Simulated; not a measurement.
# Si4Rh6La2, r2SCAN: a self-consistent calculation at fixed positions

Program: an electronic-structure code (development build), plane waves with its own PAW datasets. The cell is a known structure type with other elements put in, then strained and with its atoms displaced. It was generated, and needn't be a real material.

## Input

Lengths are in Å, energies in eV and positions fractional. Keys for the starting density, mixing and convergence are left out.

```yaml
crystal:
  lattice:
    - [2.688842, 4.84718, 0.063497]
    - [-2.911757, 4.97588, 0.102947]
    - [-0.049486, 0.120543, 7.405094]
  atoms:
    - { symbol: Si, position: [0.331112, 0.338598, 0.009821] }
    - { symbol: Si, position: [0.663804, 0.658552, 0.4874] }
    - { symbol: Si, position: [0.682091, 0.651095, 0.002077] }
    - { symbol: Si, position: [0.318243, 0.356047, 0.49612] }
    - { symbol: Rh, position: [0.455732, 0.545645, 0.300797] }
    - { symbol: Rh, position: [0.449442, 0.018506, 0.741883] }
    - { symbol: Rh, position: [0.034113, 0.51587, 0.231515] }
    - { symbol: Rh, position: [0.490732, 0.529937, 0.777958] }
    - { symbol: Rh, position: [0.497167, 0.99957, 0.278425] }
    - { symbol: Rh, position: [0.03876, 0.4699, 0.742988] }
    - { symbol: La, position: [0.964448, 0.080345, 0.982606] }
    - { symbol: La, position: [0.041355, 0.968358, 0.49778] }
kpoints:
  mp_grid: { grid: [4, 4, 3], shift: [0.5, 0.0, 0.0] }
magnetization:
  spin_polarized: false
scf:
  occupations: { method: fermi_dirac }
  lower_state_search: "off"
hamiltonian:
  pseudopotentials: { kind: paw }
  xc: r2scan
basis:
  ecutwfc: 500
```

## Result

- Free energy: -53586.0192 eV per cell, -4465.5016 eV per atom (its zero depends on the PAW datasets)
- Energy extrapolated to zero smearing: -53585.9338 eV per cell
- Valence electrons: 140
- k-points at the start of the run: 24
- Spin: not polarised

Electrons near each atom are the smooth valence density's integral over a sphere (radii in Å: Si 1.40, Rh 1.40, La 1.40). The spheres may overlap, only waves up to 11 Å⁻¹ are summed, and the values aren't ionic charges.

| Atom | Electrons |
|---|---|
| Si 1 | 3.96 |
| Si 2 | 4.09 |
| Si 3 | 3.67 |
| Si 4 | 4.33 |
| Rh 5 | 16.89 |
| Rh 6 | 16.51 |
| Rh 7 | 16.75 |
| Rh 8 | 16.57 |
| Rh 9 | 16.53 |
| Rh 10 | 16.70 |
| La 11 | 8.26 |
| La 12 | 8.28 |

Long-wave Fourier components of the smooth valence density, as its integral over the cell times exp(-iG·r), in electrons:

| h k l | d, Å | Re | Im |
|---|---|---|---|
| 0 0 1 | 7.402 | -4.70 | 1.15 |
| 0 1 0 | 4.958 | -19.7 | 1.80 |
| 1 1 0 | 4.906 | -18.1 | -2.42 |
| 1 0 0 | 4.769 | -18.4 | -16.1 |
| 0 1 1 | 4.173 | 4.00 | -4.71 |
| 1 1 1 | 4.152 | 7.33 | -0.47 |
| 0 1 -1 | 4.068 | -9.66 | -4.88 |
| 1 1 -1 | 4.029 | -7.58 | -1.36 |
| 1 0 1 | 4.018 | 7.07 | 4.40 |
| 1 0 -1 | 3.999 | 4.23 | 3.88 |
| 0 0 2 | 3.701 | -52.6 | 12.4 |
| 0 1 2 | 3.006 | 20.9 | -6.15 |
| 1 1 2 | 3.002 | 30.0 | 10.4 |
| 1 0 2 | 2.931 | 23.6 | -4.06 |

This state isn't known to be the ground state.
